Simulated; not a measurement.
# HgBi3Cl4S4, a composed functional: a self-consistent calculation at fixed positions

Program: an electronic-structure code (development build), plane waves with its own PAW datasets. The cell is a crystal's, with a point defect. It was generated, and needn't be a real material.

## Input

Lengths are in Å, energies in eV and positions fractional. Keys for the starting density, mixing and convergence are left out.

```yaml
crystal:
  lattice:
    - [7.525721, 0.062001, 0.079268]
    - [0.079474, 9.507564, -0.020663]
    - [0.041178, -0.008374, 3.873951]
  atoms:
    - { symbol: Hg, position: [0.15051, 0.130142, 0.248551] }
    - { symbol: Bi, position: [0.84022, 0.86371, 0.751744] }
    - { symbol: Bi, position: [0.636009, 0.36649, 0.197799] }
    - { symbol: Bi, position: [0.376748, 0.603467, 0.748478] }
    - { symbol: Cl, position: [0.499346, 0.809372, 0.287917] }
    - { symbol: Cl, position: [0.521139, 0.209443, 0.764367] }
    - { symbol: Cl, position: [0.967697, 0.720671, 0.251438] }
    - { symbol: Cl, position: [0.999207, 0.31632, 0.842512] }
    - { symbol: S, position: [0.752552, 0.062334, 0.282302] }
    - { symbol: S, position: [0.224207, 0.964392, 0.685396] }
    - { symbol: S, position: [0.267935, 0.489791, 0.272308] }
    - { symbol: S, position: [0.721801, 0.528969, 0.739758] }
kpoints:
  mp_grid: { grid: [3, 2, 5], shift: [0.5, 0.5, 0.5] }
magnetization:
  spin_polarized: false
scf:
  occupations: { method: fermi_dirac }
  lower_state_search: "off"
hamiltonian:
  pseudopotentials: { kind: paw }
  xc:
    exchange: { pbe: { weight: 1.0, kappa: 0.875, mu: 0.2584 } }
    correlation: { pbe: { weight: 1.0, beta: 0.066 } }
basis:
  ecutwfc: 420
```

## Result

- Free energy: -59274.6031 eV per cell, -4939.5503 eV per atom (its zero depends on the PAW datasets)
- Energy extrapolated to zero smearing: -59274.5057 eV per cell
- Valence electrons: 117
- k-points at the start of the run: 15
- Spin: not polarised

Electrons near each atom are the smooth valence density's integral over a sphere (radii in Å: Hg 1.40, Bi 1.40, Cl 1.28, S 1.32). The spheres may overlap, only waves up to 11 Å⁻¹ are summed, and the values aren't ionic charges.

| Atom | Electrons |
|---|---|
| Hg 1 | 18.50 |
| Bi 2 | 12.66 |
| Bi 3 | 12.81 |
| Bi 4 | 12.95 |
| Cl 5 | 6.20 |
| Cl 6 | 6.32 |
| Cl 7 | 6.32 |
| Cl 8 | 6.17 |
| S 9 | 5.20 |
| S 10 | 5.18 |
| S 11 | 5.54 |
| S 12 | 5.42 |

Long-wave Fourier components of the smooth valence density, as its integral over the cell times exp(-iG·r), in electrons:

| h k l | d, Å | Re | Im |
|---|---|---|---|
| 0 1 0 | 9.507 | 1.58 | -5.32 |
| 1 0 0 | 7.524 | -0.94 | -0.87 |
| 1 1 0 | 5.948 | 14.2 | -3.75 |
| 1 -1 0 | 5.852 | 23.4 | -0.91 |
| 0 2 0 | 4.753 | -2.60 | -4.05 |
| 1 2 0 | 4.049 | -31.0 | -7.24 |
| 1 -2 0 | 3.989 | 25.0 | -3.65 |
| 0 0 1 | 3.873 | 2.19 | -5.42 |
| 2 0 0 | 3.762 | -5.91 | -5.79 |
| 0 1 -1 | 3.593 | 12.1 | 0.44 |
| 0 1 1 | 3.581 | -20.5 | -12.1 |
| 2 1 0 | 3.518 | -34.8 | -4.47 |
| 2 -1 0 | 3.478 | 25.5 | -7.47 |
| 1 0 1 | 3.474 | -5.17 | -1.47 |

This state isn't known to be the ground state.
